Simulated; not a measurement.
# F6K2Ir, r2SCAN: a self-consistent calculation at fixed positions

Program: an electronic-structure code (development build), plane waves with its own PAW datasets. The cell is strained, with displaced atoms. It was generated, and needn't be a real material.

## Input

Lengths are in Å, energies in eV and positions fractional. Keys for the starting density, mixing and convergence are left out.

```yaml
crystal:
  lattice:
    - [5.89946, 0.00104, -0.005916]
    - [-2.94883, 5.095924, 0.019268]
    - [-0.004752, 0.015131, 4.727017]
  atoms:
    - { symbol: F, position: [0.162097, 0.829403, 0.23743] }
    - { symbol: F, position: [0.163815, 0.327479, 0.2176] }
    - { symbol: F, position: [0.676775, 0.836985, 0.213344] }
    - { symbol: F, position: [0.846124, 0.16744, 0.769979] }
    - { symbol: F, position: [0.318041, 0.163098, 0.771998] }
    - { symbol: F, position: [0.838254, 0.675988, 0.76559] }
    - { symbol: K, position: [0.325035, 0.668555, 0.715739] }
    - { symbol: K, position: [0.660637, 0.333924, 0.289858] }
    - { symbol: Ir, position: [0.003958, 0.006122, 0.995362] }
kpoints:
  mp_grid: { grid: [4, 4, 4], shift: [0.0, 0.5, 0.0] }
magnetization:
  spin_polarized: false
scf:
  occupations: { method: gaussian, width: 0.0414 }
  lower_state_search: "off"
hamiltonian:
  pseudopotentials: { kind: paw }
  xc: r2scan
basis:
  ecutwfc: 500
```

## Result

- Free energy: -19896.1582 eV per cell, -2210.6842 eV per atom (its zero depends on the PAW datasets)
- Energy extrapolated to zero smearing: -19896.1487 eV per cell
- Valence electrons: 77
- k-points at the start of the run: 32
- Spin: not polarised

Electrons near each atom are the smooth valence density's integral over a sphere (radii in Å: F 0.96, K 1.40, Ir 1.40). The spheres may overlap, only waves up to 11 Å⁻¹ are summed, and the values aren't ionic charges.

| Atom | Electrons |
|---|---|
| F 1 | 6.69 |
| F 2 | 6.73 |
| F 3 | 6.72 |
| F 4 | 6.73 |
| F 5 | 6.74 |
| F 6 | 6.71 |
| K 7 | 7.80 |
| K 8 | 7.80 |
| Ir 9 | 16.31 |

Long-wave Fourier components of the smooth valence density, as the integral over the cell of the density times exp(-iG·r), in electrons:

| h k l | d, Å | Re | Im |
|---|---|---|---|
| 1 0 0 | 5.107 | 15.0 | -0.97 |
| 1 -1 0 | 5.105 | 14.3 | 0.15 |
| 0 1 0 | 5.096 | 13.7 | -0.28 |
| 0 0 1 | 4.727 | 15.5 | 0.59 |
| 1 -1 -1 | 3.477 | 14.0 | 1.15 |
| 0 1 1 | 3.477 | 13.2 | -0.02 |
| 1 0 1 | 3.471 | 13.1 | 0.97 |
| 1 0 -1 | 3.466 | 12.5 | -1.44 |
| 1 -1 1 | 3.460 | 13.4 | 2.13 |
| 0 1 -1 | 3.455 | 12.8 | -1.12 |
| 2 -1 0 | 2.950 | 8.72 | 1.15 |
| 1 1 0 | 2.945 | 8.63 | -0.40 |
| 1 -2 0 | 2.944 | 8.56 | 1.62 |
| 2 0 0 | 2.553 | -10.9 | -0.75 |

This state isn't known to be the ground state.
